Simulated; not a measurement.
# La2B4C4, r2SCAN: a self-consistent calculation at fixed positions

Program: an electronic-structure code (development build), plane waves with its own PAW datasets. The cell is a crystal's, with a point defect. It was generated, and needn't be a real material.

## Input

Lengths are in Å, energies in eV and positions fractional. Keys for the starting density, mixing and convergence are left out.

```yaml
crystal:
  lattice:
    - [5.383714, -0.014017, 0.030134]
    - [-0.014017, 5.406932, -0.079404]
    - [0.022083, -0.058189, 4.016775]
  atoms:
    - { symbol: La, position: [0.006674, 0.983645, 0.012128] }
    - { symbol: La, position: [0.486976, 0.475261, 0.986947] }
    - { symbol: B, position: [0.364662, 0.865581, 0.537095] }
    - { symbol: C, position: [0.164445, 0.35161, 0.507494] }
    - { symbol: B, position: [0.62962, 0.147662, 0.526453] }
    - { symbol: B, position: [0.851431, 0.648448, 0.480307] }
    - { symbol: B, position: [0.147138, 0.684229, 0.463494] }
    - { symbol: C, position: [0.352546, 0.187012, 0.480654] }
    - { symbol: C, position: [0.841976, 0.330665, 0.432732] }
    - { symbol: C, position: [0.679223, 0.841775, 0.468657] }
kpoints:
  mp_grid: { grid: [4, 4, 5], shift: [0.0, 0.5, 0.0] }
magnetization:
  spin_polarized: false
scf:
  occupations: { method: methfessel_paxton, width: 0.1107 }
  lower_state_search: "off"
hamiltonian:
  pseudopotentials: { kind: paw }
  xc: r2scan
basis:
  ecutwfc: 500
```

## Result

- Free energy: -14163.0897 eV per cell, -1416.3090 eV per atom (its zero depends on the PAW datasets)
- Energy extrapolated to zero smearing: -14163.0895 eV per cell
- Valence electrons: 50
- k-points at the start of the run: 40
- Spin: not polarised

Electrons near each atom are the smooth valence density's integral over a sphere (radii in Å: La 1.40, B 1.15, C 1.06). The spheres may overlap, only waves up to 11 Å⁻¹ are summed, and the values aren't ionic charges.

| Atom | Electrons |
|---|---|
| La 1 | 8.31 |
| La 2 | 8.31 |
| B 3 | 3.40 |
| C 4 | 4.26 |
| B 5 | 3.79 |
| B 6 | 3.89 |
| B 7 | 3.57 |
| C 8 | 4.58 |
| C 9 | 4.02 |
| C 10 | 4.29 |

Long-wave Fourier components of the smooth valence density, as the integral over the cell of the density times exp(-iG·r), in electrons:

| h k l | d, Å | Re | Im |
|---|---|---|---|
| 0 1 0 | 5.405 | 0.14 | -2.24 |
| 1 0 0 | 5.383 | -0.18 | -0.70 |
| 0 0 1 | 4.015 | -7.51 | -2.00 |
| 1 -1 0 | 3.824 | 7.27 | -0.92 |
| 1 1 0 | 3.805 | 3.70 | 2.25 |
| 0 1 -1 | 3.269 | 0.06 | 1.33 |
| 1 0 1 | 3.236 | 1.41 | -2.20 |
| 1 0 -1 | 3.202 | -0.95 | 0.98 |
| 0 1 1 | 3.179 | -0.20 | 1.25 |
| 1 -1 1 | 2.809 | 9.12 | -0.75 |
| 1 1 -1 | 2.780 | 13.0 | 0.25 |
| 1 1 1 | 2.744 | 11.9 | 0.78 |
| 1 -1 -1 | 2.731 | 8.81 | -1.42 |
| 0 2 0 | 2.703 | 0.31 | 3.94 |

This state isn't known to be the ground state.
